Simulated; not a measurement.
# Li2Se, PBE: a self-consistent calculation at fixed positions

Program: an electronic-structure code (development build), plane waves with its own PAW datasets. The cell is strained, with displaced atoms. It was generated, and needn't be a real material.

## Input

Lengths are in Å, energies in eV and positions fractional. Keys for the starting density, mixing and convergence are left out.

```yaml
crystal:
  lattice:
    - [0.227688, 3.157077, 3.08475]
    - [3.021407, 0.226203, 3.086235]
    - [3.037903, 3.175059, 0.209706]
  atoms:
    - { symbol: Li, position: [0.275164, 0.271814, 0.192949] }
    - { symbol: Li, position: [0.760584, 0.778683, 0.7594] }
    - { symbol: Se, position: [0.051837, 0.98472, 0.940411] }
kpoints:
  mp_grid: { grid: [5, 5, 5], shift: [0.0, 0.5, 0.0] }
magnetization:
  spin_polarized: false
scf:
  occupations: { method: fermi_dirac }
  lower_state_search: "off"
hamiltonian:
  pseudopotentials: { kind: paw }
  xc: pbe
basis:
  ecutwfc: 420
```

## Result

- Free energy: -5882.0535 eV per cell, -1960.6845 eV per atom (its zero depends on the PAW datasets)
- Energy extrapolated to zero smearing: -5882.0535 eV per cell
- Valence electrons: 22
- k-points at the start of the run: 63
- Spin: not polarised

Electrons near each atom are the smooth valence density's integral over a sphere (radii in Å: Li 1.40, Se 1.40). The spheres may overlap, only waves up to 11 Å⁻¹ are summed, and the values aren't ionic charges.

| Atom | Electrons |
|---|---|
| Li 1 | 2.86 |
| Li 2 | 2.81 |
| Se 3 | 15.16 |

Long-wave Fourier components of the smooth valence density, as its integral over the cell times exp(-iG·r), in electrons:

| h k l | d, Å | Re | Im |
|---|---|---|---|
| 1 1 1 | 3.698 | 11.6 | 1.90 |
| 0 0 1 | 3.369 | 11.8 | 4.43 |
| 0 1 0 | 3.350 | 11.8 | 1.13 |
| 1 0 0 | 3.337 | 10.9 | -3.74 |
| 1 0 1 | 3.040 | 7.37 | 0.40 |
| 1 1 0 | 2.970 | 7.05 | -1.48 |
| 0 1 1 | 2.904 | 5.98 | 4.90 |
| 2 1 1 | 2.197 | 11.3 | -2.24 |
| 1 1 2 | 2.187 | 10.2 | 4.26 |
| 1 2 1 | 2.150 | 11.0 | 1.13 |
| 0 1 -1 | 2.059 | 10.5 | -3.08 |
| 1 -1 0 | 2.022 | 10.1 | -3.05 |
| 1 0 -1 | 2.010 | 8.75 | -5.75 |
| 2 1 2 | 1.912 | 8.20 | 1.32 |

This state isn't known to be the ground state.
